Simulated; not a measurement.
# GaP, r2SCAN: a self-consistent calculation at fixed positions

Program: an electronic-structure code (development build), plane waves with its own PAW datasets. The system is an isolated atom, molecule or cluster in a periodic box.

## Input

Lengths are in Å, energies in eV and positions fractional. Keys for the starting density, mixing and convergence are left out.

```yaml
crystal:
  lattice:
    - [10.465206, 0.0, 0.0]
    - [0.0, 10.122965, 0.0]
    - [0.0, 0.0, 10.278172]
  atoms:
    - { symbol: Ga, position: [0.569859633, 0.545955585, 0.444035761], spin: 1.0 }
    - { symbol: P, position: [0.430140367, 0.454044415, 0.555964239], spin: 1.0 }
kpoints:
  mp_grid: { grid: [1, 1, 1], shift: [0.0, 0.0, 0.0] }
magnetization:
  spin_polarized: true
scf:
  occupations: { method: gaussian, width: 0.0332 }
hamiltonian:
  pseudopotentials: { kind: paw }
  xc: r2scan
basis:
  ecutwfc: 500
```

## Result

- Free energy: -4545.2662 eV per cell, -2272.6331 eV per atom (its zero depends on the PAW datasets)
- Energy extrapolated to zero smearing: -4545.2662 eV per cell
- Valence electrons: 18
- k-points at the start of the run: 1
- Spin: collinear
- Total spin moment of the cell: about 2.0 μB

Electrons near each atom are the smooth valence density's integral over a sphere (radii in Å: Ga 1.40, P 1.39). The spheres may overlap, only waves up to 11 Å⁻¹ are summed, and the values aren't ionic charges. The spin moments are the program's own, from other spheres that don't overlap.

| Atom | Electrons | Spin moment, μB |
|---|---|---|
| Ga 1 | 11.92 | 0.12 |
| P 2 | 4.25 | 0.47 |

Long-wave Fourier components of the smooth valence density, as its integral over the cell times exp(-iG·r), in electrons:

| h k l | d, Å | Re | Im |
|---|---|---|---|
| 1 0 0 | 10.465 | -15.5 | 3.23 |
| 0 0 1 | 10.278 | -16.0 | -2.63 |
| 0 1 0 | 10.123 | -16.3 | 2.17 |
| 1 0 1 | 7.333 | 16.1 | -0.67 |
| 1 0 -1 | 7.333 | 11.4 | -5.36 |
| 1 1 0 | 7.276 | 12.1 | -5.04 |
| 1 -1 0 | 7.276 | 16.1 | -1.14 |
| 0 1 1 | 7.212 | 16.0 | 0.48 |
| 0 1 -1 | 7.212 | 13.0 | -4.52 |
| 1 1 1 | 5.939 | -14.2 | 2.83 |
| 1 1 -1 | 5.939 | -7.35 | 6.58 |
| 1 -1 1 | 5.939 | -15.2 | -1.52 |
| 1 -1 -1 | 5.939 | -13.5 | 3.67 |
| 2 0 0 | 5.233 | 9.52 | -5.79 |

This state isn't known to be the ground state.
